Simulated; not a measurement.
# Pd2ZnCl3, PBEsol with spin-orbit coupling: a self-consistent calculation at fixed positions

Program: an electronic-structure code (development build), plane waves with its own PAW datasets. The cell is a crystal's, with a point defect. It was generated, and needn't be a real material.

## Input

Lengths are in Å, energies in eV and positions fractional. Keys for the starting density, mixing and convergence are left out.

```yaml
crystal:
  lattice:
    - [3.677013, -0.00148, 0.000762]
    - [-0.001297, 3.222562, 0.001487]
    - [0.002201, 0.004897, 10.611414]
  atoms:
    - { symbol: Pd, position: [0.006591, 0.601337, 0.017647], spin: 1, spin_axis: [0.00021, 0.00046, 1.0] }
    - { symbol: Pd, position: [0.352882, 0.088425, 0.519065], spin: 1, spin_axis: [0.00021, 0.00046, 1.0] }
    - { symbol: Zn, position: [0.262601, 0.03342, 0.118476] }
    - { symbol: Cl, position: [0.336915, 0.540864, 0.638153] }
    - { symbol: Cl, position: [0.656537, 0.603535, 0.368867] }
    - { symbol: Cl, position: [0.733742, 0.974027, 0.874968] }
kpoints:
  mp_grid: { grid: [5, 6, 2], shift: [0.5, 0.0, 0.5] }
magnetization:
  noncollinear: true
  spin_orbit: true
scf:
  occupations: { method: fermi_dirac, width: 0.1249 }
hamiltonian:
  pseudopotentials: { kind: paw_fr }
  xc: pbesol
basis:
  ecutwfc: 420
```

## Result

- Free energy: -20278.6995 eV per cell, -3379.7833 eV per atom (its zero depends on the PAW datasets)
- Energy extrapolated to zero smearing: -20278.6288 eV per cell
- Valence electrons: 69
- k-points at the start of the run: 60
- Spin: spinor wavefunctions, with every site's spin moment under 0.01 μB

Electrons near each atom are the smooth valence density's integral over a sphere (radii in Å: Pd 1.40, Zn 1.40, Cl 1.28). The spheres may overlap, only waves up to 11 Å⁻¹ are summed, and the values aren't ionic charges.

| Atom | Electrons |
|---|---|
| Pd 1 | 17.73 |
| Pd 2 | 17.84 |
| Zn 3 | 11.90 |
| Cl 4 | 6.80 |
| Cl 5 | 6.15 |
| Cl 6 | 6.27 |

Long-wave Fourier components of the smooth valence density, as its integral over the cell times exp(-iG·r), in electrons:

| h k l | d, Å | Re | Im |
|---|---|---|---|
| 0 0 1 | 10.611 | 4.47 | -2.79 |
| 0 0 2 | 5.306 | 29.5 | -11.8 |
| 1 0 0 | 3.677 | -0.41 | -16.0 |
| 0 0 3 | 3.537 | -1.48 | -4.43 |
| 1 0 1 | 3.475 | 19.8 | 3.55 |
| 1 0 -1 | 3.474 | 25.2 | 7.80 |
| 0 1 0 | 3.223 | 6.03 | 2.97 |
| 0 1 1 | 3.084 | -5.77 | 8.97 |
| 0 1 -1 | 3.083 | -7.49 | 11.7 |
| 1 0 2 | 3.023 | -15.0 | -10.8 |
| 1 0 -2 | 3.022 | 24.9 | -9.07 |
| 0 1 2 | 2.755 | -1.24 | -4.20 |
| 0 1 -2 | 2.753 | 5.01 | 4.83 |
| 0 0 4 | 2.653 | 2.50 | -10.4 |

This state isn't known to be the ground state.
